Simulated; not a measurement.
# Si2Cr4O8, PBE: a self-consistent calculation at fixed positions

Program: an electronic-structure code (development build), plane waves with its own PAW datasets. The cell is a known structure type with other elements put in, at an estimated volume. It was generated, and needn't be a real material.

## Input

Lengths are in Å, energies in eV and positions fractional. Keys for the starting density, mixing and convergence are left out.

```yaml
crystal:
  lattice:
    - [4.76895068, 0.0, 0.0]
    - [-2.38447534, 4.13003569, 0.0]
    - [0.0, 0.0, 8.02088207]
  atoms:
    - { symbol: Si, position: [0.0, 0.0, 0.25] }
    - { symbol: Si, position: [0.0, 0.0, 0.75] }
    - { symbol: Cr, position: [0.3333, 0.6667, 0.05] }
    - { symbol: Cr, position: [0.6666, 0.3333, 0.55] }
    - { symbol: Cr, position: [0.3333, 0.6667, 0.45] }
    - { symbol: Cr, position: [0.6667, 0.3334, 0.95] }
    - { symbol: O, position: [0.3333, 0.6667, 0.25] }
    - { symbol: O, position: [0.6666, 0.3333, 0.75] }
    - { symbol: O, position: [0.6667, 0.0, 0.0] }
    - { symbol: O, position: [0.6667, 0.6667, 0.5] }
    - { symbol: O, position: [0.0, 0.6667, 0.0] }
    - { symbol: O, position: [0.3333, 0.0, 0.5] }
    - { symbol: O, position: [0.3333, 0.3333, 0.0] }
    - { symbol: O, position: [0.0, 0.3333, 0.5] }
kpoints:
  mp_grid: { grid: [4, 4, 3], shift: [0.0, 0.0, 0.0] }
magnetization:
  spin_polarized: false
scf:
  occupations: { method: fermi_dirac, width: 0.0101 }
hamiltonian:
  pseudopotentials: { kind: paw }
  xc: pbe
total_charge: -2
basis:
  ecutwfc: 420
```

## Result

- Free energy: -19286.0815 eV per cell, -1377.5773 eV per atom (its zero depends on the PAW datasets)
- Energy extrapolated to zero smearing: -19286.0802 eV per cell
- Valence electrons: 114
- k-points at the start of the run: 26
- Spin: not polarised

Electrons near each atom are the smooth valence density's integral over a sphere (radii in Å: Si 1.40, Cr 1.40, O 0.95). The spheres may overlap, only waves up to 11 Å⁻¹ are summed, and the values aren't ionic charges.

| Atom | Electrons |
|---|---|
| Si 1 | 2.91 |
| Si 2 | 2.91 |
| Cr 3 | 17.56 |
| Cr 4 | 17.56 |
| Cr 5 | 17.56 |
| Cr 6 | 17.56 |
| O 7 | 6.08 |
| O 8 | 6.08 |
| O 9 | 6.02 |
| O 10 | 6.02 |
| O 11 | 6.02 |
| O 12 | 6.02 |
| O 13 | 6.02 |
| O 14 | 6.02 |

Long-wave Fourier components of the smooth valence density, as its integral over the cell times exp(-iG·r), in electrons:

| h k l | d, Å | Re | Im |
|---|---|---|---|
| 0 1 0 | 4.130 | -23.3 | 0.00 |
| 1 0 0 | 4.130 | -23.3 | 0.00 |
| 1 -1 0 | 4.130 | -23.3 | -0.01 |
| 0 0 2 | 4.010 | 51.7 | 0.00 |
| 0 1 1 | 3.672 | 19.7 | 0.00 |
| 0 1 -1 | 3.672 | -19.7 | 0.00 |
| 1 0 1 | 3.672 | -19.7 | 0.00 |
| 1 0 -1 | 3.672 | 19.7 | 0.01 |
| 1 -1 1 | 3.672 | 19.7 | 0.01 |
| 1 -1 -1 | 3.672 | -19.7 | -0.01 |
| 0 1 2 | 2.877 | -12.3 | 0.00 |
| 0 1 -2 | 2.877 | -12.3 | 0.01 |
| 1 0 2 | 2.877 | -12.3 | 0.00 |
| 1 0 -2 | 2.877 | -12.3 | 0.00 |

This state isn't known to be the ground state.
